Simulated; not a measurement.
# Yb2Se2, r2SCAN: a self-consistent calculation at fixed positions

Program: an electronic-structure code (development build), plane waves with its own PAW datasets. The cell matches entry 9008774 of the Crystallography Open Database, at 1.006 times its volume per atom.

## Input

Lengths are in Å, energies in eV and positions fractional. Keys for the starting density, mixing and convergence are left out.

```yaml
crystal:
  lattice:
    - [2.93957046, 2.93957046, 5.87914091]
    - [-2.93957046, 2.93957046, 0.0]
    - [2.93957046, 2.93957046, 0.0]
  atoms:
    - { symbol: Yb, position: [0.0, 0.0, 0.0] }
    - { symbol: Yb, position: [0.5, 0.5, 0.0] }
    - { symbol: Se, position: [0.0, 0.5, 0.5] }
    - { symbol: Se, position: [0.5, 0.0, 0.5] }
kpoints:
  mp_grid: { grid: [3, 4, 5], shift: [0.5, 0.0, 0.0] }
magnetization:
  spin_polarized: true
scf:
  occupations: { method: fermi_dirac }
hamiltonian:
  pseudopotentials: { kind: paw }
  xc: r2scan
basis:
  ecutwfc: 500
```

## Result

- Free energy: -38577.0210 eV per cell, -9644.2553 eV per atom (its zero depends on the PAW datasets)
- Energy extrapolated to zero smearing: -38576.9669 eV per cell
- Valence electrons: 80
- k-points at the start of the run: 24
- Spin: collinear, with every site's spin moment under 0.01 μB

Electrons near each atom are the smooth valence density's integral over a sphere (radii in Å: Yb 1.40, Se 1.40). The spheres may overlap, only waves up to 11 Å⁻¹ are summed, and the values aren't ionic charges.

| Atom | Electrons |
|---|---|
| Yb 1 | 22.08 |
| Yb 2 | 22.08 |
| Se 3 | 15.21 |
| Se 4 | 15.21 |

Long-wave Fourier components of the smooth valence density, as its integral over the cell times exp(-iG·r), in electrons:

| h k l | d, Å | Re | Im |
|---|---|---|---|
| 0 0 1 | 3.394 | 11.6 | 0.00 |
| 1 1 0 | 3.394 | 11.6 | 0.00 |
| 1 -1 0 | 3.394 | 11.6 | 0.00 |
| 2 0 1 | 3.394 | 11.6 | 0.00 |
| 1 1 1 | 2.940 | 54.2 | 0.00 |
| 1 -1 1 | 2.940 | 54.2 | 0.00 |
| 2 0 0 | 2.940 | 54.2 | 0.00 |
| 0 2 0 | 2.079 | 41.0 | 0.00 |
| 2 0 2 | 2.079 | 41.0 | 0.00 |
| 1 1 -1 | 2.079 | 41.0 | 0.00 |
| 1 -1 -1 | 2.079 | 41.0 | 0.00 |
| 3 1 1 | 2.079 | 41.0 | 0.00 |
| 3 -1 1 | 2.079 | 41.0 | 0.00 |
| 0 2 1 | 1.773 | 7.24 | 0.00 |

This state isn't known to be the ground state.
